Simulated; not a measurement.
# Cl6Ti2Cs2, a composed functional: a self-consistent calculation at fixed positions

Program: an electronic-structure code (development build), plane waves with its own PAW datasets. The cell is a known structure type with other elements put in, then strained and with its atoms displaced. It was generated, and needn't be a real material.

## Input

Lengths are in Å, energies in eV and positions fractional. Keys for the starting density, mixing and convergence are left out.

```yaml
crystal:
  lattice:
    - [3.793982, 6.326827, -0.051134]
    - [-3.898114, 6.386948, -0.056044]
    - [0.004077, -0.05138, 6.187316]
  atoms:
    - { symbol: Cl, position: [0.190562, 0.131776, 0.246627] }
    - { symbol: Cl, position: [0.828992, 0.327924, 0.766754] }
    - { symbol: Cl, position: [0.685795, 0.142979, 0.253511] }
    - { symbol: Cl, position: [0.87007, 0.847534, 0.729198] }
    - { symbol: Cl, position: [0.183399, 0.651489, 0.264071] }
    - { symbol: Cl, position: [0.304692, 0.812574, 0.747311] }
    - { symbol: Ti, position: [0.004057, 0.99047, 0.00674] }
    - { symbol: Ti, position: [0.008543, 0.982922, 0.493151] }
    - { symbol: Cs, position: [0.343824, 0.34351, 0.762434] }
    - { symbol: Cs, position: [0.644373, 0.696103, 0.277168] }
kpoints:
  mp_grid: { grid: [3, 3, 3], shift: [0.0, 0.5, 0.5] }
magnetization:
  spin_polarized: false
scf:
  occupations: { method: gaussian, width: 0.0453 }
  lower_state_search: "off"
hamiltonian:
  pseudopotentials: { kind: paw }
  xc: { exchange: { b88: 0.7, slater: 0.3 }, correlation: pbesol }
basis:
  ecutwfc: 420
```

## Result

- Free energy: -22657.9985 eV per cell, -2265.7999 eV per atom (its zero depends on the PAW datasets)
- Energy extrapolated to zero smearing: -22657.9903 eV per cell
- Valence electrons: 84
- k-points at the start of the run: 14
- Spin: not polarised

Electrons near each atom are the smooth valence density's integral over a sphere (radii in Å: Cl 1.28, Ti 1.40, Cs 1.40). The spheres may overlap, only waves up to 11 Å⁻¹ are summed, and the values aren't ionic charges.

| Atom | Electrons |
|---|---|
| Cl 1 | 6.21 |
| Cl 2 | 6.17 |
| Cl 3 | 6.21 |
| Cl 4 | 6.31 |
| Cl 5 | 6.19 |
| Cl 6 | 6.24 |
| Ti 7 | 10.75 |
| Ti 8 | 10.86 |
| Cs 9 | 6.67 |
| Cs 10 | 6.67 |

Long-wave Fourier components of the smooth valence density, as its integral over the cell times exp(-iG·r), in electrons:

| h k l | d, Å | Re | Im |
|---|---|---|---|
| 0 1 0 | 6.628 | 22.2 | 3.43 |
| 1 0 0 | 6.534 | 20.3 | -2.74 |
| 1 1 0 | 6.356 | 24.6 | 3.38 |
| 0 0 1 | 6.187 | -1.40 | -0.94 |
| 0 1 -1 | 4.544 | -1.60 | 0.13 |
| 1 0 -1 | 4.510 | -0.15 | -2.25 |
| 0 1 1 | 4.501 | 0.95 | -6.42 |
| 1 0 1 | 4.475 | 0.25 | 1.23 |
| 1 1 -1 | 4.471 | 2.34 | -3.54 |
| 1 1 1 | 4.397 | -1.55 | 2.07 |
| 1 -1 0 | 3.846 | 16.2 | -1.08 |
| 1 2 0 | 3.736 | 16.1 | 2.82 |
| 2 1 0 | 3.686 | 17.3 | 0.57 |
| 0 2 0 | 3.314 | 2.42 | 2.00 |

This state isn't known to be the ground state.
